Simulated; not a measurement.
# SiC2N, a composed functional: a self-consistent calculation at fixed positions

Program: an electronic-structure code (development build), plane waves with its own PAW datasets. The cell is a known structure type with other elements put in, at an estimated volume. It was generated, and needn't be a real material.

## Input

Lengths are in Å, energies in eV and positions fractional. Keys for the starting density, mixing and convergence are left out.

```yaml
crystal:
  lattice:
    - [2.753002, 0.0, 0.0]
    - [0.0, 2.725124, 0.0]
    - [0.0, 0.0, 3.906366]
  atoms:
    - { symbol: Si, position: [0.5, 0.0, 0.124] }
    - { symbol: C, position: [0.0, 0.0, 0.866] }
    - { symbol: C, position: [0.0, 0.5, 0.631] }
    - { symbol: "N", position: [0.5, 0.5, 0.38] }
kpoints:
  mp_grid: { grid: [6, 7, 5], shift: [0.5, 0.5, 0.5] }
magnetization:
  spin_polarized: false
scf:
  occupations: { method: fermi_dirac, width: 0.0239 }
  lower_state_search: "off"
hamiltonian:
  pseudopotentials: { kind: paw }
  xc: { exchange: { rpw86: 0.11, rpbe: 0.89 }, correlation: pbesol }
basis:
  ecutwfc: 420
```

## Result

- Free energy: -1531.2107 eV per cell, -382.8027 eV per atom (its zero depends on the PAW datasets)
- Energy extrapolated to zero smearing: -1531.2096 eV per cell
- Valence electrons: 17
- k-points at the start of the run: 36
- Spin: not polarised

Electrons near each atom are the smooth valence density's integral over a sphere (radii in Å: Si 1.40, C 1.06, N 1.02). The spheres may overlap, only waves up to 11 Å⁻¹ are summed, and the values aren't ionic charges.

| Atom | Electrons |
|---|---|
| Si 1 | 6.27 |
| C 2 | 4.56 |
| C 3 | 4.02 |
| N 4 | 5.39 |

Long-wave Fourier components of the smooth valence density, as its integral over the cell times exp(-iG·r), in electrons:

| h k l | d, Å | Re | Im |
|---|---|---|---|
| 0 0 1 | 3.906 | -1.37 | 0.27 |
| 1 0 0 | 2.753 | 0.18 | 0.00 |
| 0 1 0 | 2.725 | -2.07 | 0.00 |
| 1 0 1 | 2.250 | 1.74 | 4.31 |
| 1 0 -1 | 2.250 | 1.74 | -4.31 |
| 0 1 1 | 2.235 | 4.27 | 1.71 |
| 0 1 -1 | 2.235 | 4.27 | -1.71 |
| 0 0 2 | 1.953 | 0.00 | 2.14 |
| 1 1 0 | 1.937 | 2.10 | 0.00 |
| 1 -1 0 | 1.937 | 2.10 | 0.00 |
| 1 1 1 | 1.735 | 0.06 | -1.15 |
| 1 1 -1 | 1.735 | 0.06 | 1.15 |
| 1 -1 1 | 1.735 | 0.06 | -1.15 |
| 1 -1 -1 | 1.735 | 0.06 | 1.15 |

This state isn't known to be the ground state.
